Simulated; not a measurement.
# Br2Au3O8, r2SCAN: a self-consistent calculation at fixed positions

Program: an electronic-structure code (development build), plane waves with its own PAW datasets. The cell is a known structure type with other elements put in, at an estimated volume. It was generated, and needn't be a real material.

## Input

Lengths are in Å, energies in eV and positions fractional. Keys for the starting density, mixing and convergence are left out.

```yaml
crystal:
  lattice:
    - [5.35114, 0.0, 0.0]
    - [-2.67557, 4.63423, 0.0]
    - [-2.67557, 1.544743, 6.68439]
  atoms:
    - { symbol: Br, position: [0.4075, 0.5925, 0.2225] }
    - { symbol: Br, position: [0.5925, 0.4075, 0.7775] }
    - { symbol: Au, position: [0.0, 0.0, 0.0] }
    - { symbol: Au, position: [0.2086, 0.7914, 0.6258] }
    - { symbol: Au, position: [0.7914, 0.2086, 0.3742] }
    - { symbol: O, position: [0.3341, 0.6659, 0.0023] }
    - { symbol: O, position: [0.6659, 0.3341, 0.9977] }
    - { symbol: O, position: [0.2822, 0.7178, 0.2972] }
    - { symbol: O, position: [0.2822, 0.2672, 0.2972] }
    - { symbol: O, position: [0.7328, 0.7178, 0.2972] }
    - { symbol: O, position: [0.7178, 0.2822, 0.7028] }
    - { symbol: O, position: [0.2672, 0.2822, 0.7028] }
    - { symbol: O, position: [0.7178, 0.7328, 0.7028] }
kpoints:
  mp_grid: { grid: [4, 4, 3], shift: [0.0, 0.0, 0.0] }
magnetization:
  spin_polarized: false
scf:
  occupations: { method: fermi_dirac, width: 0.0217 }
  lower_state_search: "off"
hamiltonian:
  pseudopotentials: { kind: paw }
  xc: r2scan
basis:
  ecutwfc: 500
```

## Result

- Free energy: -49588.3578 eV per cell, -3814.4891 eV per atom (its zero depends on the PAW datasets)
- Energy extrapolated to zero smearing: -49588.3578 eV per cell
- Valence electrons: 119
- k-points at the start of the run: 17
- Spin: not polarised

Electrons near each atom are the smooth valence density's integral over a sphere (radii in Å: Br 1.40, Au 1.40, O 0.95). The spheres may overlap, only waves up to 11 Å⁻¹ are summed, and the values aren't ionic charges.

| Atom | Electrons |
|---|---|
| Br 1 | 12.67 |
| Br 2 | 12.67 |
| Au 3 | 17.56 |
| Au 4 | 17.60 |
| Au 5 | 17.60 |
| O 6 | 6.04 |
| O 7 | 6.04 |
| O 8 | 6.02 |
| O 9 | 6.02 |
| O 10 | 6.02 |
| O 11 | 6.02 |
| O 12 | 6.02 |
| O 13 | 6.02 |

Long-wave Fourier components of the smooth valence density, as its integral over the cell times exp(-iG·r), in electrons:

| h k l | d, Å | Re | Im |
|---|---|---|---|
| 0 0 1 | 6.684 | -3.69 | 0.00 |
| 0 1 0 | 4.515 | 5.31 | 0.00 |
| 1 0 0 | 4.515 | 5.31 | 0.00 |
| 1 -1 -1 | 4.515 | 5.31 | 0.00 |
| 0 1 1 | 4.207 | -1.78 | 0.00 |
| 1 0 -1 | 4.207 | -1.78 | 0.00 |
| 1 -1 0 | 4.207 | -1.78 | 0.00 |
| 0 1 -1 | 3.403 | 9.82 | 0.00 |
| 1 0 1 | 3.403 | 9.82 | 0.00 |
| 1 -1 -2 | 3.403 | 9.82 | 0.00 |
| 0 0 2 | 3.342 | -6.70 | 0.00 |
| 0 1 2 | 3.033 | 34.3 | 0.00 |
| 1 0 -2 | 3.033 | 34.3 | 0.00 |
| 1 -1 1 | 3.033 | 34.3 | 0.00 |

This state isn't known to be the ground state.
